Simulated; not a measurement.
# Al2Sm2Hg2Se6, PBE: a self-consistent calculation at fixed positions

Program: an electronic-structure code (development build), plane waves with its own PAW datasets. The cell is a known structure type with other elements put in, then strained and with its atoms displaced. It was generated, and needn't be a real material.

## Input

Lengths are in Å, energies in eV and positions fractional. Keys for the starting density, mixing and convergence are left out.

```yaml
crystal:
  lattice:
    - [3.771528, 0.060201, -0.101455]
    - [1.774471, -7.483412, 0.148332]
    - [0.263254, 0.279395, -10.77655]
  atoms:
    - { symbol: Al, position: [0.759437, 0.530459, 0.747801] }
    - { symbol: Al, position: [0.331401, 0.487053, 0.239532] }
    - { symbol: Sm, position: [0.974077, 0.027268, 0.011664] }
    - { symbol: Sm, position: [0.001926, 0.014262, 0.50136] }
    - { symbol: Hg, position: [0.455642, 0.097404, 0.742928] }
    - { symbol: Hg, position: [0.463283, 0.915888, 0.267907] }
    - { symbol: Se, position: [0.350868, 0.242432, 0.956102] }
    - { symbol: Se, position: [0.644124, 0.767025, 0.45867] }
    - { symbol: Se, position: [0.589267, 0.764361, 0.050859] }
    - { symbol: Se, position: [0.321046, 0.247932, 0.5624] }
    - { symbol: Se, position: [0.120252, 0.877585, 0.747775] }
    - { symbol: Se, position: [0.923242, 0.128685, 0.285364] }
kpoints:
  mp_grid: { grid: [5, 3, 2], shift: [0.5, 0.5, 0.0] }
magnetization:
  spin_polarized: false
scf:
  occupations: { method: fermi_dirac }
  lower_state_search: "off"
hamiltonian:
  pseudopotentials: { kind: paw }
  xc: pbe
basis:
  ecutwfc: 420
```

## Result

- Free energy: -77999.1249 eV per cell, -6499.9271 eV per atom (its zero depends on the PAW datasets)
- Energy extrapolated to zero smearing: -77998.3795 eV per cell
- Valence electrons: 174
- k-points at the start of the run: 16
- Spin: not polarised

Electrons near each atom are the smooth valence density's integral over a sphere (radii in Å: Al 1.40, Sm 1.40, Hg 1.40, Se 1.40). The spheres may overlap, only waves up to 11 Å⁻¹ are summed, and the values aren't ionic charges.

| Atom | Electrons |
|---|---|
| Al 1 | 1.52 |
| Al 2 | 1.50 |
| Sm 3 | 13.96 |
| Sm 4 | 14.20 |
| Hg 5 | 19.02 |
| Hg 6 | 18.98 |
| Se 7 | 15.32 |
| Se 8 | 15.22 |
| Se 9 | 15.10 |
| Se 10 | 15.39 |
| Se 11 | 15.27 |
| Se 12 | 15.41 |

Long-wave Fourier components of the smooth valence density, as its integral over the cell times exp(-iG·r), in electrons:

| h k l | d, Å | Re | Im |
|---|---|---|---|
| 0 0 1 | 10.755 | -6.21 | 0.81 |
| 0 1 0 | 7.503 | 79.4 | -5.23 |
| 0 1 -1 | 6.307 | -20.6 | 1.20 |
| 0 1 1 | 6.011 | 10.9 | -1.65 |
| 0 0 2 | 5.377 | 7.52 | 1.64 |
| 0 1 -2 | 4.481 | -16.0 | -5.17 |
| 0 1 2 | 4.269 | -15.2 | 3.01 |
| 0 2 0 | 3.752 | -15.1 | -3.23 |
| 1 0 0 | 3.679 | -18.3 | -13.1 |
| 1 1 0 | 3.629 | -18.4 | -14.4 |
| 0 2 -1 | 3.600 | -5.25 | 1.85 |
| 0 0 3 | 3.585 | 16.1 | -3.58 |
| 1 0 1 | 3.548 | 19.2 | -1.88 |
| 0 2 1 | 3.487 | 1.81 | -4.00 |

This state isn't known to be the ground state.
